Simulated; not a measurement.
# Co3B2Ce, r2SCAN with spin-orbit coupling: a self-consistent calculation at fixed positions

Program: an electronic-structure code (development build), plane waves with its own PAW datasets. The cell matches entry 1510931 of the Crystallography Open Database, at 1.000 times its volume per atom.

## Input

Lengths are in Å, energies in eV and positions fractional. Keys for the starting density, mixing and convergence are left out.

```yaml
crystal:
  lattice:
    - [5.061, 0.0, 0.0]
    - [-2.5305, 4.38295, 0.0]
    - [0.0, 0.0, 3.038]
  atoms:
    - { symbol: Co, position: [0.5, 0.0, 0.5] }
    - { symbol: Co, position: [0.5, 0.5, 0.5] }
    - { symbol: Co, position: [0.0, 0.5, 0.5] }
    - { symbol: B, position: [0.3333, 0.6667, 0.0] }
    - { symbol: B, position: [0.6666, 0.3333, 0.0] }
    - { symbol: Ce, position: [0.0, 0.0, 0.0] }
kpoints:
  mp_grid: { grid: [4, 4, 6], shift: [0.0, 0.0, 0.5] }
magnetization:
  noncollinear: true
  spin_orbit: true
scf:
  occupations: { method: fermi_dirac, width: 0.0173 }
hamiltonian:
  pseudopotentials: { kind: paw_fr }
  xc: r2scan
basis:
  ecutwfc: 500
```

## Result

- Free energy: -22280.8756 eV per cell, -3713.4793 eV per atom (its zero depends on the PAW datasets)
- Energy extrapolated to zero smearing: -22280.8740 eV per cell
- Valence electrons: 69
- k-points at the start of the run: 21
- Spin: spinor wavefunctions, with every site's spin moment under 0.01 μB

Electrons near each atom are the smooth valence density's integral over a sphere (radii in Å: Co 1.39, B 1.15, Ce 1.40). The spheres may overlap, only waves up to 11 Å⁻¹ are summed, and the values aren't ionic charges.

| Atom | Electrons |
|---|---|
| Co 1 | 17.34 |
| Co 2 | 17.34 |
| Co 3 | 17.34 |
| B 4 | 2.94 |
| B 5 | 2.94 |
| Ce 6 | 9.41 |

Long-wave Fourier components of the smooth valence density, as its integral over the cell times exp(-iG·r), in electrons:

| h k l | d, Å | Re | Im |
|---|---|---|---|
| 1 0 0 | 4.383 | -9.32 | 0.00 |
| 1 -1 0 | 4.383 | -9.32 | 0.00 |
| 0 1 0 | 4.383 | -9.32 | 0.00 |
| 0 0 1 | 3.038 | -30.7 | 0.00 |
| 2 -1 0 | 2.530 | -6.41 | 0.00 |
| 1 1 0 | 2.530 | -6.41 | 0.00 |
| 1 -2 0 | 2.530 | -6.41 | 0.00 |
| 1 0 1 | 2.497 | 13.4 | 0.00 |
| 1 0 -1 | 2.497 | 13.4 | 0.00 |
| 1 -1 1 | 2.497 | 13.4 | 0.00 |
| 1 -1 -1 | 2.497 | 13.4 | 0.00 |
| 0 1 1 | 2.497 | 13.4 | 0.00 |
| 0 1 -1 | 2.497 | 13.4 | 0.00 |
| 2 0 0 | 2.192 | 32.2 | 0.00 |

A later search on this cell and these settings reached a state 13 meV per atom lower, so the state above isn't the ground state. An open f shell has many self-consistent states, and a run often ends in a higher one.
